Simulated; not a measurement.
# LaIrCo2B2, r2SCAN +U: a self-consistent calculation at fixed positions

Program: an electronic-structure code (development build), plane waves with its own PAW datasets. The cell is a crystal's, with a point defect. It was generated, and needn't be a real material.

## Input

Lengths are in Å, energies in eV and positions fractional. Keys for the starting density, mixing and convergence are left out.

```yaml
crystal:
  lattice:
    - [5.284723, 0.005836, 0.018563]
    - [-2.637307, 4.581855, 0.001741]
    - [0.011303, 0.00775, 3.198049]
  atoms:
    - { symbol: La, position: [0.973401, 0.994913, 0.962348] }
    - { symbol: Ir, position: [0.47569, 0.007518, 0.49904] }
    - { symbol: Co, position: [0.511647, 0.541618, 0.502428] }
    - { symbol: Co, position: [0.994082, 0.477569, 0.509644] }
    - { symbol: B, position: [0.371504, 0.71078, 0.921608] }
    - { symbol: B, position: [0.70407, 0.373418, 0.031767] }
kpoints:
  mp_grid: { grid: [4, 4, 6], shift: [0.0, 0.5, 0.0] }
magnetization:
  spin_polarized: false
scf:
  occupations: { method: fermi_dirac }
  lower_state_search: "off"
hamiltonian:
  pseudopotentials: { kind: paw }
  xc: r2scan
  hubbard:
    projectors: all-electron-ortho-atomic
    sites:
      - { species: Co, l: d, u_eff: 3.05 }
      - { species: Ir, l: d, u_eff: 1.3 }
basis:
  ecutwfc: 500
```

## Result

- Free energy: -28784.9940 eV per cell, -4797.4990 eV per atom (its zero depends on the PAW datasets)
- Energy extrapolated to zero smearing: -28784.9449 eV per cell
- Valence electrons: 68
- k-points at the start of the run: 48
- Spin: not polarised

Electrons near each atom are the smooth valence density's integral over a sphere (radii in Å: La 1.40, Ir 1.40, Co 1.39, B 1.15). The spheres may overlap, only waves up to 11 Å⁻¹ are summed, and the values aren't ionic charges.

| Atom | Electrons |
|---|---|
| La 1 | 8.40 |
| Ir 2 | 16.49 |
| Co 3 | 17.14 |
| Co 4 | 17.10 |
| B 5 | 3.19 |
| B 6 | 2.81 |

Eigenvalues of the Hubbard occupation matrices (for one spin):

- Ir 2 5d: 0.73 0.74 0.76 0.84 0.87
- Co 3 3d: 0.67 0.70 0.78 0.90 0.92
- Co 4 3d: 0.66 0.70 0.79 0.90 0.92

Long-wave Fourier components of the smooth valence density, as its integral over the cell times exp(-iG·r), in electrons:

| h k l | d, Å | Re | Im |
|---|---|---|---|
| 0 1 0 | 4.585 | -10.8 | 1.92 |
| 1 0 0 | 4.583 | -8.53 | 1.26 |
| 1 -1 0 | 4.574 | -8.68 | 2.54 |
| 0 0 1 | 3.198 | -29.6 | 2.47 |
| 1 1 0 | 2.648 | -4.35 | -7.42 |
| 1 -2 0 | 2.643 | -2.61 | -9.18 |
| 2 -1 0 | 2.642 | -10.5 | 2.79 |
| 1 0 1 | 2.633 | 11.0 | 1.80 |
| 0 1 1 | 2.629 | 15.7 | -0.92 |
| 1 -1 1 | 2.626 | 9.69 | -1.37 |
| 0 1 -1 | 2.617 | 17.0 | -0.54 |
| 1 -1 -1 | 2.616 | 11.4 | -1.46 |
| 1 0 -1 | 2.612 | 10.0 | -0.14 |
| 0 2 0 | 2.292 | 28.2 | -2.48 |

This state isn't known to be the ground state.
